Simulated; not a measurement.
# Pd3LuB, HSE06: a self-consistent calculation at fixed positions

Program: an electronic-structure code (development build), plane waves with its own PAW datasets. The cell is strained, with displaced atoms. It was generated, and needn't be a real material.

## Input

Lengths are in Å, energies in eV and positions fractional. Keys for the starting density, mixing and convergence are left out.

```yaml
crystal:
  lattice:
    - [4.020686, 0.002081, 0.047895]
    - [0.002081, 4.128673, 0.04835]
    - [0.047895, 0.04835, 3.949063]
  atoms:
    - { symbol: Pd, position: [0.004317, 0.496177, 0.489088] }
    - { symbol: Pd, position: [0.490238, 0.99802, 0.494412] }
    - { symbol: Pd, position: [0.501365, 0.496186, 0.001483] }
    - { symbol: Lu, position: [0.013824, 0.012837, 0.005427] }
    - { symbol: B, position: [0.489049, 0.501329, 0.513049] }
kpoints:
  mp_grid: { grid: [3, 3, 3], shift: [0, 0, 0] }
magnetization:
  spin_polarized: false
scf:
  occupations: { method: methfessel_paxton, width: 0.0153 }
hamiltonian:
  pseudopotentials: { kind: paw }
  xc: hse06
basis:
  ecutwfc: 420
```

## Result

The hybrid ran on the mesh above. Its free energy and density were then corrected to a 5×4×5 mesh, by adding the change that a PBE run showed between the two meshes.

- Free energy: -35816.3900 eV per cell, -7163.2780 eV per atom (its zero depends on the PAW datasets)
- Valence electrons: 82
- k-points at the start of the run: 14
- Spin: not polarised

Electrons near each atom are the smooth valence density's integral over a sphere (radii in Å: Pd 1.40, Lu 1.40, B 1.15). The spheres may overlap, only waves up to 11 Å⁻¹ are summed, and the values aren't ionic charges.

| Atom | Electrons |
|---|---|
| Pd 1 | 17.95 |
| Pd 2 | 17.88 |
| Pd 3 | 17.99 |
| Lu 4 | 23.02 |
| B 5 | 3.77 |

Long-wave Fourier components of the smooth valence density, as its integral over the cell times exp(-iG·r), in electrons:

| h k l | d, Å | Re | Im |
|---|---|---|---|
| 0 1 0 | 4.128 | 3.79 | -2.11 |
| 1 0 0 | 4.020 | 3.80 | -2.99 |
| 0 0 1 | 3.947 | 3.91 | -2.08 |
| 0 1 1 | 2.888 | 6.55 | -1.72 |
| 1 1 0 | 2.881 | 6.47 | -3.35 |
| 1 -1 0 | 2.879 | 6.69 | -0.34 |
| 1 0 1 | 2.851 | 6.51 | -1.22 |
| 0 1 -1 | 2.819 | 6.63 | -1.28 |
| 1 0 -1 | 2.783 | 6.63 | 0.67 |
| 1 1 1 | 2.365 | 41.1 | -1.23 |
| 1 -1 1 | 2.327 | 40.7 | -0.04 |
| 1 -1 -1 | 2.325 | 40.7 | -0.92 |
| 1 1 -1 | 2.290 | 40.0 | -2.09 |
| 0 2 0 | 2.064 | 36.5 | -1.15 |

This state isn't known to be the ground state.
